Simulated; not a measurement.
# Sr4Tl2, r2SCAN: a self-consistent calculation at fixed positions

Program: an electronic-structure code (development build), plane waves with its own PAW datasets. The cell is a known structure type with other elements put in, then strained and with its atoms displaced. It was generated, and needn't be a real material.

## Input

Lengths are in Å, energies in eV and positions fractional. Keys for the starting density, mixing and convergence are left out.

```yaml
crystal:
  lattice:
    - [-0.010232, 4.991549, 0.080027]
    - [5.022741, -0.010232, 0.086712]
    - [2.353254, 2.349453, -8.648414]
  atoms:
    - { symbol: Sr, position: [0.504974, 0.994756, 0.018427] }
    - { symbol: Sr, position: [0.023213, 0.436448, 0.014712] }
    - { symbol: Sr, position: [0.340666, 0.328781, 0.31156] }
    - { symbol: Sr, position: [0.686259, 0.725535, 0.649307] }
    - { symbol: Tl, position: [0.139709, 0.115259, 0.722474] }
    - { symbol: Tl, position: [0.883361, 0.865444, 0.258912] }
kpoints:
  mp_grid: { grid: [4, 4, 2], shift: [0.5, 0.5, 0.5] }
magnetization:
  spin_polarized: false
scf:
  occupations: { method: fermi_dirac }
  lower_state_search: "off"
hamiltonian:
  pseudopotentials: { kind: paw }
  xc: r2scan
basis:
  ecutwfc: 500
```

## Result

- Free energy: -37138.2071 eV per cell, -6189.7012 eV per atom (its zero depends on the PAW datasets)
- Energy extrapolated to zero smearing: -37138.0640 eV per cell
- Valence electrons: 66
- k-points at the start of the run: 16
- Spin: not polarised

Electrons near each atom are the smooth valence density's integral over a sphere (radii in Å: Sr 1.40, Tl 1.40). The spheres may overlap, only waves up to 11 Å⁻¹ are summed, and the values aren't ionic charges.

| Atom | Electrons |
|---|---|
| Sr 1 | 8.13 |
| Sr 2 | 8.13 |
| Sr 3 | 8.03 |
| Sr 4 | 7.97 |
| Tl 5 | 11.35 |
| Tl 6 | 11.45 |

Long-wave Fourier components of the smooth valence density, as its integral over the cell times exp(-iG·r), in electrons:

| h k l | d, Å | Re | Im |
|---|---|---|---|
| 0 0 1 | 8.724 | 6.35 | -3.12 |
| 0 1 0 | 4.870 | 10.4 | -0.88 |
| 1 0 0 | 4.839 | 7.39 | -1.24 |
| 0 1 1 | 4.781 | 3.40 | -0.76 |
| 1 0 1 | 4.757 | 5.12 | -1.08 |
| 0 0 2 | 4.362 | -12.3 | -6.48 |
| 0 1 -1 | 3.868 | -2.03 | -5.27 |
| 1 0 -1 | 3.849 | -2.29 | -1.37 |
| 0 1 2 | 3.736 | -3.13 | -4.08 |
| 1 0 2 | 3.728 | -3.14 | 0.76 |
| 1 -1 0 | 3.548 | 16.7 | 1.89 |
| 1 1 1 | 3.530 | 15.8 | -0.84 |
| 1 1 0 | 3.328 | -17.1 | 0.45 |
| 1 -1 1 | 3.288 | -16.5 | 2.71 |

This state isn't known to be the ground state.
